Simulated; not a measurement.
# S, a composed functional: a self-consistent calculation at fixed positions

Program: an electronic-structure code (development build), plane waves with its own PAW datasets. The system is an isolated atom, molecule or cluster in a periodic box.

## Input

Lengths are in Å, energies in eV and positions fractional. Keys for the starting density, mixing and convergence are left out.

```yaml
crystal:
  lattice:
    - [8.258167, 0.0, 0.0]
    - [0.0, 8.601355, 0.0]
    - [0.0, 0.0, 8.488016]
  atoms:
    - { symbol: S, position: [0.5, 0.5, 0.5], spin: 2.0 }
kpoints:
  mp_grid: { grid: [1, 1, 1], shift: [0, 0, 0] }
magnetization:
  spin_polarized: true
scf:
  occupations: { method: fermi_dirac }
hamiltonian:
  pseudopotentials: { kind: paw }
  xc:
    exchange: pbe
    correlation: pbe
    exx: { coeff: 0.425, omega: 0.295 }
basis:
  ecutwfc: 420
```

## Result

- Free energy: -900.0835 eV per cell, -900.0835 eV per atom (its zero depends on the PAW datasets)
- Energy extrapolated to zero smearing: -900.0835 eV per cell
- Valence electrons: 6
- k-points at the start of the run: 1
- Spin: collinear
- Total spin moment of the cell: about 2.0 μB

Electrons near each atom are the smooth valence density's integral over a sphere (radii in Å: S 1.32). The spheres may overlap, only waves up to 11 Å⁻¹ are summed, and the values aren't ionic charges. The spin moments are the program's own, from other spheres that don't overlap.

| Atom | Electrons | Spin moment, μB |
|---|---|---|
| S 1 | 4.72 | 2.00 |

Long-wave Fourier components of the smooth valence density, as its integral over the cell times exp(-iG·r), in electrons:

| h k l | d, Å | Re | Im |
|---|---|---|---|
| 0 1 0 | 8.601 | -5.28 | 0.00 |
| 0 0 1 | 8.488 | -5.40 | 0.00 |
| 1 0 0 | 8.258 | -5.37 | 0.00 |
| 0 1 1 | 6.042 | 4.76 | 0.00 |
| 0 1 -1 | 6.042 | 4.76 | 0.00 |
| 1 1 0 | 5.957 | 4.74 | 0.00 |
| 1 -1 0 | 5.957 | 4.74 | 0.00 |
| 1 0 1 | 5.919 | 4.84 | 0.00 |
| 1 0 -1 | 5.919 | 4.84 | 0.00 |
| 1 1 1 | 4.876 | -4.28 | 0.00 |
| 1 1 -1 | 4.876 | -4.28 | 0.00 |
| 1 -1 1 | 4.876 | -4.28 | 0.00 |
| 1 -1 -1 | 4.876 | -4.28 | 0.00 |
| 0 2 0 | 4.301 | 3.63 | 0.00 |

This state isn't known to be the ground state.
